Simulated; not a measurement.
# TbRu3B2, PBEsol with spin-orbit coupling: a self-consistent calculation at fixed positions

Program: an electronic-structure code (development build), plane waves with its own PAW datasets. The cell is a known structure type with other elements put in, then strained and with its atoms displaced. It was generated, and needn't be a real material.

## Input

Lengths are in Å, energies in eV and positions fractional. Keys for the starting density, mixing and convergence are left out.

```yaml
crystal:
  lattice:
    - [5.684502, -0.032458, 0.031469]
    - [-2.870361, 4.918092, 0.058267]
    - [0.017011, 0.046189, 3.062045]
  atoms:
    - { symbol: Tb, position: [0.994131, 0.026209, 0.030539], spin: 6, spin_axis: [0.00555, 0.01508, 0.99987] }
    - { symbol: Ru, position: [0.476798, 0.9792, 0.474366], spin: 2, spin_axis: [0.00555, 0.01508, 0.99987] }
    - { symbol: Ru, position: [0.493041, 0.496708, 0.520711], spin: 2, spin_axis: [0.00555, 0.01508, 0.99987] }
    - { symbol: Ru, position: [0.010332, 0.518142, 0.558688], spin: 2, spin_axis: [0.00555, 0.01508, 0.99987] }
    - { symbol: B, position: [0.338981, 0.678352, 0.960231] }
    - { symbol: B, position: [0.615225, 0.313755, 0.036247] }
kpoints:
  mp_grid: { grid: [4, 4, 6], shift: [0.0, 0.0, 0.0] }
magnetization:
  noncollinear: true
  spin_orbit: true
scf:
  occupations: { method: fermi_dirac, width: 0.0736 }
hamiltonian:
  pseudopotentials: { kind: paw_fr }
  xc: pbesol
basis:
  ecutwfc: 420
```

## Result

- Free energy: -27609.2456 eV per cell, -4601.5409 eV per atom (its zero depends on the PAW datasets)
- Energy extrapolated to zero smearing: -27609.1649 eV per cell
- Valence electrons: 73
- k-points at the start of the run: 96
- Spin: spinor wavefunctions
- Total spin moment of the cell: about (-3.3, -5.0, 0.1) μB

Electrons near each atom are the smooth valence density's integral over a sphere (radii in Å: Tb 1.40, Ru 1.40, B 1.15). The spheres may overlap, only waves up to 11 Å⁻¹ are summed, and the values aren't ionic charges. The spin moments are the program's own, under a smooth weight round each atom that overlaps its neighbours', so an atom can show some of a neighbour's spin and they needn't add up to the total.

| Atom | Electrons | Spin moment (x, y, z), μB |
|---|---|---|
| Tb 1 | 16.76 | -3.12, -4.72, 0.14 |
| Ru 2 | 15.46 | 0.00, -0.01, 0.00 |
| Ru 3 | 15.39 | -0.01, -0.01, 0.00 |
| Ru 4 | 15.25 | 0.00, 0.00, 0.00 |
| B 5 | 3.19 | 0.00, 0.00, 0.00 |
| B 6 | 2.93 | 0.00, 0.00, 0.00 |

Long-wave Fourier components of the smooth valence density, as its integral over the cell times exp(-iG·r), in electrons:

| h k l | d, Å | Re | Im |
|---|---|---|---|
| 1 -1 0 | 4.942 | -0.02 | 2.32 |
| 0 1 0 | 4.900 | 0.09 | 0.38 |
| 1 0 0 | 4.892 | -0.56 | -3.20 |
| 0 0 1 | 3.061 | -14.4 | 1.07 |
| 1 -2 0 | 2.847 | 3.37 | 6.75 |
| 2 -1 0 | 2.842 | 3.58 | 4.27 |
| 1 1 0 | 2.818 | 4.36 | -1.27 |
| 0 1 1 | 2.632 | 16.0 | -10.9 |
| 1 0 1 | 2.624 | 18.0 | 3.63 |
| 1 -1 -1 | 2.608 | 16.7 | 4.78 |
| 1 -1 1 | 2.596 | 16.6 | -0.35 |
| 1 0 -1 | 2.566 | 16.5 | 0.89 |
| 0 1 -1 | 2.561 | 17.5 | 3.87 |
| 2 -2 0 | 2.471 | 31.1 | 4.77 |

This state isn't known to be the ground state. An open f shell has many self-consistent states, and a run often ends in a higher one.
